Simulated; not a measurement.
# Ni2Si2, r2SCAN: a self-consistent calculation at fixed positions

Program: an electronic-structure code (development build), plane waves with its own PAW datasets. The cell is a crystal's, with a point defect. It was generated, and needn't be a real material.

## Input

Lengths are in Å, energies in eV and positions fractional. Keys for the starting density, mixing and convergence are left out.

```yaml
crystal:
  lattice:
    - [-0.011382, 3.755467, 0.034384]
    - [3.729652, -0.011382, 0.028032]
    - [1.825418, 1.830685, -4.426517]
  atoms:
    - { symbol: Ni, position: [0.715232, 0.224618, 0.525372] }
    - { symbol: Ni, position: [0.2661, 0.74588, 0.512026] }
    - { symbol: Si, position: [0.386151, 0.389055, 0.242191] }
    - { symbol: Si, position: [0.627327, 0.633426, 0.756482] }
kpoints:
  mp_grid: { grid: [5, 5, 4], shift: [0.0, 0.5, 0.0] }
magnetization:
  spin_polarized: false
scf:
  occupations: { method: fermi_dirac }
  lower_state_search: "off"
hamiltonian:
  pseudopotentials: { kind: paw }
  xc: r2scan
basis:
  ecutwfc: 500
```

## Result

- Free energy: -12968.1205 eV per cell, -3242.0301 eV per atom (its zero depends on the PAW datasets)
- Energy extrapolated to zero smearing: -12968.0821 eV per cell
- Valence electrons: 44
- k-points at the start of the run: 51
- Spin: not polarised

Electrons near each atom are the smooth valence density's integral over a sphere (radii in Å: Ni 1.38, Si 1.40). The spheres may overlap, only waves up to 11 Å⁻¹ are summed, and the values aren't ionic charges.

| Atom | Electrons |
|---|---|
| Ni 1 | 18.28 |
| Ni 2 | 18.26 |
| Si 3 | 3.93 |
| Si 4 | 4.29 |

Long-wave Fourier components of the smooth valence density, as its integral over the cell times exp(-iG·r), in electrons:

| h k l | d, Å | Re | Im |
|---|---|---|---|
| 0 0 1 | 4.457 | -30.9 | 3.70 |
| 1 0 0 | 3.484 | -6.85 | -0.16 |
| 0 1 0 | 3.459 | -0.18 | 0.35 |
| 1 0 1 | 3.438 | 1.33 | -0.14 |
| 0 1 1 | 3.422 | -2.82 | 0.15 |
| 1 -1 0 | 2.654 | -23.9 | 0.93 |
| 1 1 1 | 2.638 | -23.6 | -1.03 |
| 1 0 -1 | 2.351 | 5.21 | 0.82 |
| 0 1 -1 | 2.341 | -2.00 | -0.57 |
| 1 0 2 | 2.309 | -1.28 | 0.28 |
| 0 1 2 | 2.307 | 0.07 | -0.01 |
| 1 1 0 | 2.294 | 22.5 | 3.42 |
| 1 -1 -1 | 2.283 | 23.0 | 1.89 |
| 1 -1 1 | 2.278 | 22.9 | -3.49 |

This state isn't known to be the ground state.
